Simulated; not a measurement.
# Cs2Cl6Bi, PBE: a self-consistent calculation at fixed positions

Program: an electronic-structure code (development build), plane waves with its own PAW datasets. The cell is a known structure type with other elements put in, then strained and with its atoms displaced. It was generated, and needn't be a real material.

## Input

Lengths are in Å, energies in eV and positions fractional. Keys for the starting density, mixing and convergence are left out.

```yaml
crystal:
  lattice:
    - [-0.071274, 5.35885, 5.155738]
    - [5.107361, -0.137009, 5.221472]
    - [5.061774, 5.378997, -0.091422]
  atoms:
    - { symbol: Cs, position: [0.270009, 0.200879, 0.277934] }
    - { symbol: Cs, position: [0.744802, 0.739033, 0.772669] }
    - { symbol: Cl, position: [0.7665, 0.230571, 0.223986] }
    - { symbol: Cl, position: [0.264163, 0.761406, 0.197424] }
    - { symbol: Cl, position: [0.218555, 0.750609, 0.805882] }
    - { symbol: Cl, position: [0.722284, 0.270603, 0.767936] }
    - { symbol: Cl, position: [0.244786, 0.229456, 0.782314] }
    - { symbol: Cl, position: [0.753907, 0.727397, 0.256301] }
    - { symbol: Bi, position: [0.965219, 0.018487, 0.998039] }
kpoints:
  mp_grid: { grid: [3, 3, 3], shift: [0.0, 0.5, 0.0] }
magnetization:
  spin_polarized: false
scf:
  occupations: { method: fermi_dirac }
  lower_state_search: "off"
hamiltonian:
  pseudopotentials: { kind: paw }
  xc: pbe
basis:
  ecutwfc: 420
```

## Result

- Free energy: -30225.8689 eV per cell, -3358.4299 eV per atom (its zero depends on the PAW datasets)
- Energy extrapolated to zero smearing: -30225.8185 eV per cell
- Valence electrons: 75
- k-points at the start of the run: 14
- Spin: not polarised

Electrons near each atom are the smooth valence density's integral over a sphere (radii in Å: Cs 1.40, Cl 1.28, Bi 1.40). The spheres may overlap, only waves up to 11 Å⁻¹ are summed, and the values aren't ionic charges.

| Atom | Electrons |
|---|---|
| Cs 1 | 6.68 |
| Cs 2 | 6.69 |
| Cl 3 | 6.34 |
| Cl 4 | 6.20 |
| Cl 5 | 6.26 |
| Cl 6 | 6.19 |
| Cl 7 | 6.20 |
| Cl 8 | 6.18 |
| Bi 9 | 12.92 |

Long-wave Fourier components of the smooth valence density, as its integral over the cell times exp(-iG·r), in electrons:

| h k l | d, Å | Re | Im |
|---|---|---|---|
| 0 1 0 | 6.164 | 14.1 | -0.90 |
| 0 0 1 | 6.096 | 18.7 | 0.04 |
| 1 0 0 | 6.069 | 11.5 | 2.58 |
| 1 1 1 | 5.960 | 14.5 | 1.44 |
| 1 0 1 | 5.435 | 10.9 | 1.60 |
| 1 1 0 | 5.233 | 10.8 | -1.57 |
| 0 1 1 | 5.119 | 11.2 | -0.91 |
| 0 1 -1 | 3.826 | 8.83 | 2.65 |
| 1 -1 0 | 3.768 | 8.37 | -1.22 |
| 2 1 1 | 3.715 | 8.23 | 2.07 |
| 1 1 2 | 3.686 | 10.0 | -1.88 |
| 1 0 -1 | 3.669 | 8.96 | 0.04 |
| 1 2 1 | 3.649 | 8.80 | -1.03 |
| 1 -1 1 | 3.293 | 6.19 | 3.25 |

This state isn't known to be the ground state.
